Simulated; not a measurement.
# V4O8, PBE: a self-consistent calculation at fixed positions

Program: an electronic-structure code (development build), plane waves with its own PAW datasets. The cell is a known structure type with other elements put in, then strained and with its atoms displaced. It was generated, and needn't be a real material.

## Input

Lengths are in Å, energies in eV and positions fractional. Keys for the starting density, mixing and convergence are left out.

```yaml
crystal:
  lattice:
    - [4.555288, -0.178684, 0.034412]
    - [-0.178684, 4.749295, 0.11168]
    - [0.043051, 0.139718, 5.740209]
  atoms:
    - { symbol: V, position: [0.972763, 0.971345, 0.985821], spin: 2.0 }
    - { symbol: V, position: [0.973731, 0.006768, 0.50285], spin: -2.0 }
    - { symbol: V, position: [0.505562, 0.500868, 0.268443], spin: -2.0 }
    - { symbol: V, position: [0.488854, 0.481079, 0.753841], spin: 2.0 }
    - { symbol: O, position: [0.317963, 0.294767, 0.978452] }
    - { symbol: O, position: [0.287482, 0.248783, 0.500145] }
    - { symbol: O, position: [0.185915, 0.820694, 0.240561] }
    - { symbol: O, position: [0.251924, 0.778146, 0.754032] }
    - { symbol: O, position: [0.719573, 0.696583, 0.980181] }
    - { symbol: O, position: [0.68988, 0.680633, 0.515067] }
    - { symbol: O, position: [0.796753, 0.192237, 0.270292] }
    - { symbol: O, position: [0.788396, 0.188494, 0.721203] }
kpoints:
  mp_grid: { grid: [4, 4, 3], shift: [0.5, 0.5, 0.0] }
magnetization:
  spin_polarized: true
scf:
  occupations: { method: fermi_dirac }
hamiltonian:
  pseudopotentials: { kind: paw }
  xc: pbe
basis:
  ecutwfc: 420
```

## Result

- Free energy: -16195.2805 eV per cell, -1349.6067 eV per atom (its zero depends on the PAW datasets)
- Energy extrapolated to zero smearing: -16195.1924 eV per cell
- Valence electrons: 100
- k-points at the start of the run: 24
- Spin: collinear
- Total spin moment of the cell: about -4.0 μB

Electrons near each atom are the smooth valence density's integral over a sphere (radii in Å: V 1.40, O 0.95). The spheres may overlap, only waves up to 11 Å⁻¹ are summed, and the values aren't ionic charges. The spin moments are the program's own, from other spheres that don't overlap.

| Atom | Electrons | Spin moment, μB |
|---|---|---|
| V 1 | 13.31 | -0.75 |
| V 2 | 13.84 | -0.53 |
| V 3 | 12.68 | -1.21 |
| V 4 | 14.05 | -0.48 |
| O 5 | 5.78 | 0.03 |
| O 6 | 5.76 | 0.04 |
| O 7 | 5.65 | 0.04 |
| O 8 | 5.64 | 0.04 |
| O 9 | 5.83 | 0.05 |
| O 10 | 5.82 | 0.04 |
| O 11 | 5.69 | 0.04 |
| O 12 | 5.74 | 0.02 |

Long-wave Fourier components of the smooth valence density, as its integral over the cell times exp(-iG·r), in electrons:

| h k l | d, Å | Re | Im |
|---|---|---|---|
| 0 0 1 | 5.735 | -2.40 | 3.17 |
| 0 1 0 | 4.734 | 1.62 | -0.16 |
| 1 0 0 | 4.545 | -1.83 | 3.17 |
| 0 1 1 | 3.742 | -0.49 | 3.55 |
| 1 0 1 | 3.593 | 1.29 | -3.17 |
| 0 1 -1 | 3.567 | -0.79 | 4.96 |
| 1 0 -1 | 3.531 | -0.18 | 0.57 |
| 1 -1 0 | 3.413 | 38.5 | -0.39 |
| 1 1 0 | 3.159 | 36.2 | 3.53 |
| 1 -1 -1 | 2.961 | 2.42 | -3.67 |
| 1 -1 1 | 2.905 | -2.01 | -1.79 |
| 0 0 2 | 2.867 | 0.17 | 4.06 |
| 1 1 1 | 2.821 | -3.46 | 3.85 |
| 1 1 -1 | 2.716 | -0.29 | 5.00 |

This state isn't known to be the ground state.
